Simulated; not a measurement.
# N16, r2SCAN: a self-consistent calculation at fixed positions

Program: an electronic-structure code (development build), plane waves with its own PAW datasets. The cell is a slab in vacuum. It was generated, and needn't be a real material.

## Input

Lengths are in Å, energies in eV and positions fractional. Keys for the starting density, mixing and convergence are left out.

```yaml
crystal:
  lattice:
    - [7.648626, 0.0, 0.0]
    - [0.069269, 3.454429, 0.0]
    - [0.0, 0.0, 33.84151799]
  atoms:
    - { symbol: "N", position: [0.226473, 0.590589, 0.32583962] }
    - { symbol: "N", position: [0.22527, 0.615666, 0.4610761] }
    - { symbol: "N", position: [0.225153, 0.577901, 0.60323963] }
    - { symbol: "N", position: [0.226637, 0.57537, 0.74882923] }
    - { symbol: "N", position: [0.747422, 0.349635, 0.32578064] }
    - { symbol: "N", position: [0.7358, 0.338003, 0.46160405] }
    - { symbol: "N", position: [0.716593, 0.256419, 0.60287549] }
    - { symbol: "N", position: [0.720653, 0.30182, 0.74183479] }
    - { symbol: "N", position: [0.733496, 0.099158, 0.25117077] }
    - { symbol: "N", position: [0.745085, 0.126295, 0.39260415] }
    - { symbol: "N", position: [0.753025, 0.091268, 0.53034186] }
    - { symbol: "N", position: [0.723272, 0.0679, 0.66790358] }
    - { symbol: "N", position: [0.239995, 0.817542, 0.25475224] }
    - { symbol: "N", position: [0.266483, 0.852299, 0.39722186] }
    - { symbol: "N", position: [0.252032, 0.800554, 0.54046096] }
    - { symbol: "N", position: [0.216584, 0.772872, 0.67366145] }
kpoints:
  mp_grid: { grid: [3, 5, 1], shift: [0.5, 0.0, 0.0] }
magnetization:
  spin_polarized: false
scf:
  occupations: { method: fermi_dirac, width: 0.0394 }
  lower_state_search: "off"
hamiltonian:
  pseudopotentials: { kind: paw }
  xc: r2scan
efield:
  axis: 3
  dipole_correction: true
  amplitude: 0.015
basis:
  ecutwfc: 500
```

## Result

- Free energy: -6043.2462 eV per cell, -377.7029 eV per atom (its zero depends on the PAW datasets)
- Energy extrapolated to zero smearing: -6043.1240 eV per cell
- Valence electrons: 80
- k-points at the start of the run: 8
- Spin: not polarised

Electrons near each atom are the smooth valence density's integral over a sphere (radii in Å: N 1.02). The spheres may overlap, only waves up to 11 Å⁻¹ are summed, and the values aren't ionic charges.

| Atom | Electrons |
|---|---|
| N 1 | 3.93 |
| N 2 | 3.94 |
| N 3 | 3.95 |
| N 4 | 3.94 |
| N 5 | 3.93 |
| N 6 | 3.94 |
| N 7 | 3.95 |
| N 8 | 3.94 |
| N 9 | 3.94 |
| N 10 | 3.94 |
| N 11 | 3.94 |
| N 12 | 3.94 |
| N 13 | 3.94 |
| N 14 | 3.94 |
| N 15 | 3.95 |
| N 16 | 3.93 |

Long-wave Fourier components of the smooth valence density, as its integral over the cell times exp(-iG·r), in electrons:

| h k l | d, Å | Re | Im |
|---|---|---|---|
| 0 0 1 | 33.842 | -45.0 | -0.41 |
| 0 0 2 | 16.921 | -8.02 | -0.01 |
| 0 0 3 | 11.280 | 13.2 | 0.33 |
| 0 0 4 | 8.460 | 6.68 | 0.18 |
| 1 0 0 | 7.647 | -0.10 | 0.06 |
| 1 0 1 | 7.459 | 0.60 | -0.48 |
| 1 0 -1 | 7.459 | -0.49 | -0.11 |
| 1 0 2 | 6.968 | 0.03 | 0.58 |
| 1 0 -2 | 6.968 | -0.20 | 0.12 |
| 0 0 5 | 6.768 | -3.15 | -0.62 |
| 1 0 3 | 6.330 | 0.09 | 0.21 |
| 1 0 -3 | 6.330 | 0.12 | 0.04 |
| 1 0 4 | 5.673 | -0.71 | -0.41 |
| 1 0 -4 | 5.673 | 1.51 | 0.44 |

This state isn't known to be the ground state.
